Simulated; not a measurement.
# Se4GaCdCu2, RPBE +U: a self-consistent calculation at fixed positions

Program: an electronic-structure code (development build), plane waves with its own PAW datasets. The cell is a known structure type with other elements put in, then strained and with its atoms displaced. It was generated, and needn't be a real material.

## Input

Lengths are in Å, energies in eV and positions fractional. Keys for the starting density, mixing and convergence are left out.

```yaml
crystal:
  lattice:
    - [0.007437, 5.784492, 0.054039]
    - [5.90959, 0.007437, -0.061868]
    - [3.018984, 2.843146, -5.838629]
  atoms:
    - { symbol: Se, position: [0.406107, 0.382792, 0.727698] }
    - { symbol: Se, position: [0.676817, 0.142784, 0.264777] }
    - { symbol: Se, position: [0.897582, 0.908171, 0.710242] }
    - { symbol: Se, position: [0.14487, 0.595767, 0.248633] }
    - { symbol: Ga, position: [0.537176, 0.447324, 0.96722] }
    - { symbol: Cd, position: [0.969831, 0.024904, 0.988557] }
    - { symbol: Cu, position: [0.719527, 0.274426, 0.527393] }
    - { symbol: Cu, position: [0.244056, 0.762557, 0.535614] }
kpoints:
  mp_grid: { grid: [4, 4, 3], shift: [0.5, 0.0, 0.0] }
magnetization:
  spin_polarized: true
scf:
  occupations: { method: methfessel_paxton, width: 0.0383 }
hamiltonian:
  pseudopotentials: { kind: paw }
  xc: rpbe
  hubbard:
    projectors: all-electron-ortho-atomic
    sites:
      - { species: Cu, l: d, u_eff: 1.28 }
      - { species: Se, l: p, u_eff: 0.0 }
    v: [{ species: [Cu, Se], l: [d, p], v: 0.7, r_cut: 2.549 }]
basis:
  ecutwfc: 420
```

## Result

- Free energy: -47213.9568 eV per cell, -5901.7446 eV per atom (its zero depends on the PAW datasets)
- Energy extrapolated to zero smearing: -47213.9571 eV per cell
- Valence electrons: 135
- k-points at the start of the run: 24
- Spin: collinear, with every site's spin moment under 0.01 μB

Electrons near each atom are the smooth valence density's integral over a sphere (radii in Å: Se 1.40, Ga 1.40, Cd 1.40, Cu 1.40). The spheres may overlap, only waves up to 11 Å⁻¹ are summed, and the values aren't ionic charges.

| Atom | Electrons |
|---|---|
| Se 1 | 15.33 |
| Se 2 | 15.09 |
| Se 3 | 15.08 |
| Se 4 | 14.85 |
| Ga 5 | 11.87 |
| Cd 6 | 18.82 |
| Cu 7 | 18.80 |
| Cu 8 | 18.34 |

Long-wave Fourier components of the smooth valence density, as its integral over the cell times exp(-iG·r), in electrons:

| h k l | d, Å | Re | Im |
|---|---|---|---|
| 0 0 1 | 5.833 | -12.2 | 9.89 |
| 0 1 1 | 5.316 | 4.53 | -2.79 |
| 0 1 0 | 5.227 | 3.68 | -10.8 |
| 1 0 0 | 5.220 | 5.36 | 7.54 |
| 1 0 1 | 5.144 | 9.40 | -0.82 |
| 1 1 1 | 4.139 | -7.86 | 8.24 |
| 1 -1 0 | 4.127 | -7.15 | -1.98 |
| 1 -1 -1 | 3.414 | 38.1 | -35.6 |
| 1 1 2 | 3.378 | 46.8 | -49.1 |
| 1 1 0 | 3.373 | 65.5 | 45.9 |
| 1 -1 1 | 3.326 | 55.4 | 48.2 |
| 0 1 2 | 3.280 | 12.4 | -3.28 |
| 1 0 -1 | 3.255 | 5.80 | 6.84 |
| 0 1 -1 | 3.218 | 5.31 | -7.01 |

This state isn't known to be the ground state.
